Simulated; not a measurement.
# O4DyClBi2, r2SCAN: a self-consistent calculation at fixed positions

Program: an electronic-structure code (development build), plane waves with its own PAW datasets. The cell is a known structure type with other elements put in, at an estimated volume. It was generated, and needn't be a real material.

## Input

Lengths are in Å, energies in eV and positions fractional. Keys for the starting density, mixing and convergence are left out.

```yaml
crystal:
  lattice:
    - [3.83887537, 0.0, 0.0]
    - [0.0, 3.83887537, 0.0]
    - [0.0, 0.0, 8.86093782]
  atoms:
    - { symbol: O, position: [0.5, 0.0, 0.846] }
    - { symbol: O, position: [0.0, 0.5, 0.846] }
    - { symbol: O, position: [0.5, 0.0, 0.154] }
    - { symbol: O, position: [0.0, 0.5, 0.154] }
    - { symbol: Dy, position: [0.0, 0.0, 0.0] }
    - { symbol: Cl, position: [0.0, 0.0, 0.5] }
    - { symbol: Bi, position: [0.5, 0.5, 0.7193] }
    - { symbol: Bi, position: [0.5, 0.5, 0.2807] }
kpoints:
  mp_grid: { grid: [5, 5, 2], shift: [0.0, 0.0, 0.5] }
magnetization:
  spin_polarized: false
scf:
  occupations: { method: gaussian, width: 0.0444 }
  lower_state_search: standard
hamiltonian:
  pseudopotentials: { kind: paw }
  xc: r2scan
basis:
  ecutwfc: 500
```

## Result

- Free energy: -38800.0295 eV per cell, -4850.0037 eV per atom (its zero depends on the PAW datasets)
- Energy extrapolated to zero smearing: -38800.0170 eV per cell
- Valence electrons: 81
- k-points at the start of the run: 25 (the crystal's symmetry wasn't imposed)
- Spin: not polarised

Electrons near each atom are the smooth valence density's integral over a sphere (radii in Å: O 0.95, Dy 1.40, Cl 1.28, Bi 1.40). The spheres may overlap, only waves up to 11 Å⁻¹ are summed, and the values aren't ionic charges.

| Atom | Electrons |
|---|---|
| O 1 | 5.74 |
| O 2 | 5.74 |
| O 3 | 5.74 |
| O 4 | 5.74 |
| Dy 5 | 17.89 |
| Cl 6 | 6.22 |
| Bi 7 | 12.73 |
| Bi 8 | 12.73 |

Long-wave Fourier components of the smooth valence density, as its integral over the cell times exp(-iG·r), in electrons:

| h k l | d, Å | Re | Im |
|---|---|---|---|
| 0 0 1 | 8.861 | 20.2 | 0.00 |
| 0 0 2 | 4.431 | -6.56 | 0.00 |
| 1 0 0 | 3.839 | -0.03 | 0.00 |
| 0 1 1 | 3.522 | 13.3 | 0.00 |
| 0 1 -1 | 3.522 | 13.3 | 0.00 |
| 1 0 1 | 3.522 | 13.3 | 0.00 |
| 1 0 -1 | 3.522 | 13.3 | 0.00 |
| 0 1 2 | 2.901 | 29.6 | 0.00 |
| 0 1 -2 | 2.901 | 29.6 | 0.00 |
| 1 0 2 | 2.901 | 29.6 | 0.00 |
| 1 0 -2 | 2.901 | 29.6 | 0.00 |
| 1 1 0 | 2.715 | 11.8 | 0.00 |
| 1 -1 0 | 2.715 | 11.8 | 0.00 |
| 1 1 1 | 2.595 | -3.49 | 0.00 |

This state isn't known to be the ground state.
